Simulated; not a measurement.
# As2Te4Ga, PBE0: a self-consistent calculation at fixed positions

Program: an electronic-structure code (development build), plane waves with its own PAW datasets. The cell is a known structure type with other elements put in, at an estimated volume. It was generated, and needn't be a real material.

## Input

Lengths are in Å, energies in eV and positions fractional. Keys for the starting density, mixing and convergence are left out.

```yaml
crystal:
  lattice:
    - [4.106481, 0.0, 0.0]
    - [-2.05324, 3.556317, 0.0]
    - [-2.05324, 1.185439, 13.243639]
  atoms:
    - { symbol: As, position: [0.432, 0.568, 0.296] }
    - { symbol: As, position: [0.568, 0.432, 0.704] }
    - { symbol: Te, position: [0.146, 0.854, 0.438] }
    - { symbol: Te, position: [0.854, 0.146, 0.562] }
    - { symbol: Ga, position: [0.0, 0.0, 0.0] }
    - { symbol: Te, position: [0.284, 0.716, 0.852] }
    - { symbol: Te, position: [0.716, 0.284, 0.148] }
kpoints:
  mp_grid: { grid: [3, 3, 1], shift: [0, 0, 0] }
magnetization:
  spin_polarized: false
scf:
  occupations: { method: fermi_dirac }
hamiltonian:
  pseudopotentials: { kind: paw }
  xc: pbe0
basis:
  ecutwfc: 420
```

## Result

The hybrid ran on the mesh above. Its free energy and density were then corrected to a 5×5×2 mesh, by adding the change that a PBE run showed between the two meshes.

- Free energy: -41430.2000 eV per cell, -5918.6000 eV per atom (its zero depends on the PAW datasets)
- Valence electrons: 107
- k-points at the start of the run: 4
- Spin: not polarised

Electrons near each atom are the smooth valence density's integral over a sphere (radii in Å: As 1.40, Te 1.40, Ga 1.40). The spheres may overlap, only waves up to 11 Å⁻¹ are summed, and the values aren't ionic charges.

| Atom | Electrons |
|---|---|
| As 1 | 13.60 |
| As 2 | 13.60 |
| Te 3 | 14.09 |
| Te 4 | 14.09 |
| Ga 5 | 11.58 |
| Te 6 | 14.00 |
| Te 7 | 14.00 |

Long-wave Fourier components of the smooth valence density, as its integral over the cell times exp(-iG·r), in electrons:

| h k l | d, Å | Re | Im |
|---|---|---|---|
| 0 0 1 | 13.244 | -5.73 | 0.00 |
| 0 0 2 | 6.622 | 0.98 | 0.00 |
| 0 0 3 | 4.415 | -3.14 | 0.00 |
| 1 -1 -1 | 3.542 | -1.78 | 0.00 |
| 1 0 0 | 3.542 | -1.80 | 0.00 |
| 0 1 0 | 3.542 | -1.80 | 0.00 |
| 0 1 1 | 3.501 | -0.66 | 0.00 |
| 1 0 -1 | 3.501 | -0.66 | 0.00 |
| 1 -1 0 | 3.501 | -0.67 | 0.00 |
| 1 0 1 | 3.348 | 2.39 | 0.00 |
| 1 -1 -2 | 3.348 | 2.40 | 0.00 |
| 0 1 -1 | 3.348 | 2.39 | 0.00 |
| 0 0 4 | 3.311 | 1.08 | 0.00 |
| 0 1 2 | 3.246 | 0.58 | 0.00 |

This state isn't known to be the ground state.
